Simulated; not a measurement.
# Ti2O4H4, PBE +U: a self-consistent calculation at fixed positions

Program: an electronic-structure code (development build), plane waves with its own PAW datasets. The cell is a known structure type with other elements put in, at an estimated volume. It was generated, and needn't be a real material.

## Input

Lengths are in Å, energies in eV and positions fractional. Keys for the starting density, mixing and convergence are left out.

```yaml
crystal:
  lattice:
    - [1.564918, 2.710516, 0.0]
    - [-3.129836, 5.421032, 0.0]
    - [0.0, 0.0, 4.74755]
  atoms:
    - { symbol: Ti, position: [0.0, 0.0, 0.0], spin: 1.0 }
    - { symbol: Ti, position: [0.0, 0.5, 0.0], spin: -1.0 }
    - { symbol: O, position: [0.3333, 0.1667, 0.2216] }
    - { symbol: O, position: [0.3333, 0.6667, 0.2216] }
    - { symbol: O, position: [0.6667, 0.3333, 0.7784] }
    - { symbol: O, position: [0.6667, 0.8333, 0.7784] }
    - { symbol: H, position: [0.3333, 0.1667, 0.4303] }
    - { symbol: H, position: [0.3333, 0.6667, 0.4303] }
    - { symbol: H, position: [0.6667, 0.3333, 0.5697] }
    - { symbol: H, position: [0.6667, 0.8333, 0.5697] }
kpoints:
  mp_grid: { grid: [7, 4, 4], shift: [0.0, 0.0, 0.5] }
magnetization:
  spin_polarized: true
  magnetic_field: 318.83
scf:
  occupations: { method: fermi_dirac, width: 0.0946 }
hamiltonian:
  pseudopotentials: { kind: paw }
  xc: pbe
  hubbard:
    projectors: all-electron-ortho-atomic
    sites: [{ species: Ti, l: d, u_eff: 3.58 }]
basis:
  ecutwfc: 420
```

## Result

- Free energy: -7332.3006 eV per cell, -733.2301 eV per atom (its zero depends on the PAW datasets)
- Energy extrapolated to zero smearing: -7332.2993 eV per cell
- Valence electrons: 52
- k-points at the start of the run: 56
- Spin: collinear
- Total spin moment of the cell: about 0.0 μB

Electrons near each atom are the smooth valence density's integral over a sphere (radii in Å: Ti 1.40, O 0.95, H 0.66). The spheres may overlap, only waves up to 11 Å⁻¹ are summed, and the values aren't ionic charges. The spin moments are the program's own, from other spheres that don't overlap.

| Atom | Electrons | Spin moment, μB |
|---|---|---|
| Ti 1 | 11.47 | 1.29 |
| Ti 2 | 11.47 | -1.29 |
| O 3 | 5.93 | -0.01 |
| O 4 | 5.93 | 0.01 |
| O 5 | 5.93 | 0.01 |
| O 6 | 5.93 | -0.01 |
| H 7 | 1.00 | 0.01 |
| H 8 | 1.00 | -0.01 |
| H 9 | 1.00 | -0.01 |
| H 10 | 1.00 | 0.01 |

Long-wave Fourier components of the smooth valence density, as its integral over the cell times exp(-iG·r), in electrons:

| h k l | d, Å | Re | Im |
|---|---|---|---|
| 0 0 1 | 4.748 | 20.3 | 0.00 |
| 0 2 0 | 2.711 | 4.49 | 0.00 |
| 1 0 0 | 2.711 | 4.40 | 0.00 |
| 1 2 0 | 2.711 | 4.40 | 0.00 |
| 0 0 2 | 2.374 | -1.36 | 0.00 |
| 0 2 1 | 2.354 | -1.72 | 0.00 |
| 0 2 -1 | 2.354 | 24.6 | 0.00 |
| 1 0 1 | 2.354 | -2.00 | 0.00 |
| 1 0 -1 | 2.354 | 24.8 | 0.00 |
| 1 2 1 | 2.354 | 24.8 | 0.00 |
| 1 2 -1 | 2.354 | -2.00 | 0.00 |
| 0 2 2 | 1.786 | 10.8 | 0.00 |
| 0 2 -2 | 1.786 | 14.9 | 0.00 |
| 1 0 2 | 1.786 | 10.4 | 0.00 |

This state isn't known to be the ground state.
